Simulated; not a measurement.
# BiTb, PBE: a self-consistent calculation at fixed positions

Program: an electronic-structure code (development build), plane waves with its own PAW datasets. The cell is a crystal's, with a point defect. It was generated, and needn't be a real material.

## Input

Lengths are in Å, energies in eV and positions fractional. Keys for the starting density, mixing and convergence are left out.

```yaml
crystal:
  lattice:
    - [0.038514, 3.226261, 3.236408]
    - [3.316133, 8.0e-06, 3.274914]
    - [3.347037, 3.295672, -0.030897]
  atoms:
    - { symbol: Bi, position: [0.014385, 0.005769, 0.031089] }
    - { symbol: Tb, position: [0.528602, 0.480973, 0.500387] }
kpoints:
  mp_grid: { grid: [5, 5, 5], shift: [0.5, 0.5, 0.0] }
magnetization:
  spin_polarized: false
scf:
  occupations: { method: gaussian, width: 0.0134 }
  lower_state_search: "off"
hamiltonian:
  pseudopotentials: { kind: paw }
  xc: pbe
basis:
  ecutwfc: 420
```

## Result

- Free energy: -22336.3560 eV per cell, -11168.1780 eV per atom (its zero depends on the PAW datasets)
- Energy extrapolated to zero smearing: -22336.3551 eV per cell
- Valence electrons: 34
- k-points at the start of the run: 63
- Spin: not polarised

Electrons near each atom are the smooth valence density's integral over a sphere (radii in Å: Bi 1.40, Tb 1.40). The spheres may overlap, only waves up to 11 Å⁻¹ are summed, and the values aren't ionic charges.

| Atom | Electrons |
|---|---|
| Bi 1 | 12.99 |
| Tb 2 | 16.76 |

Long-wave Fourier components of the smooth valence density, as its integral over the cell times exp(-iG·r), in electrons:

| h k l | d, Å | Re | Im |
|---|---|---|---|
| 0 0 1 | 3.840 | -3.83 | -1.91 |
| 0 1 0 | 3.792 | -3.55 | -1.98 |
| 1 1 1 | 3.791 | -4.12 | -2.29 |
| 1 0 0 | 3.732 | -3.46 | 1.52 |
| 0 1 1 | 3.312 | 20.9 | -0.56 |
| 1 1 0 | 3.271 | 20.9 | -1.83 |
| 1 0 1 | 3.260 | 20.4 | -4.65 |
| 1 1 2 | 2.348 | 14.3 | -3.41 |
| 0 1 -1 | 2.334 | 14.8 | 2.03 |
| 1 2 1 | 2.330 | 14.6 | -1.43 |
| 1 0 -1 | 2.324 | 14.7 | -1.06 |
| 1 -1 0 | 2.299 | 14.3 | -3.01 |
| 2 1 1 | 2.285 | 13.9 | -4.38 |
| 0 1 2 | 2.006 | -3.85 | -2.68 |

A later search on this cell and these settings reached a state 1.2 meV per atom lower, so the state above isn't the ground state.
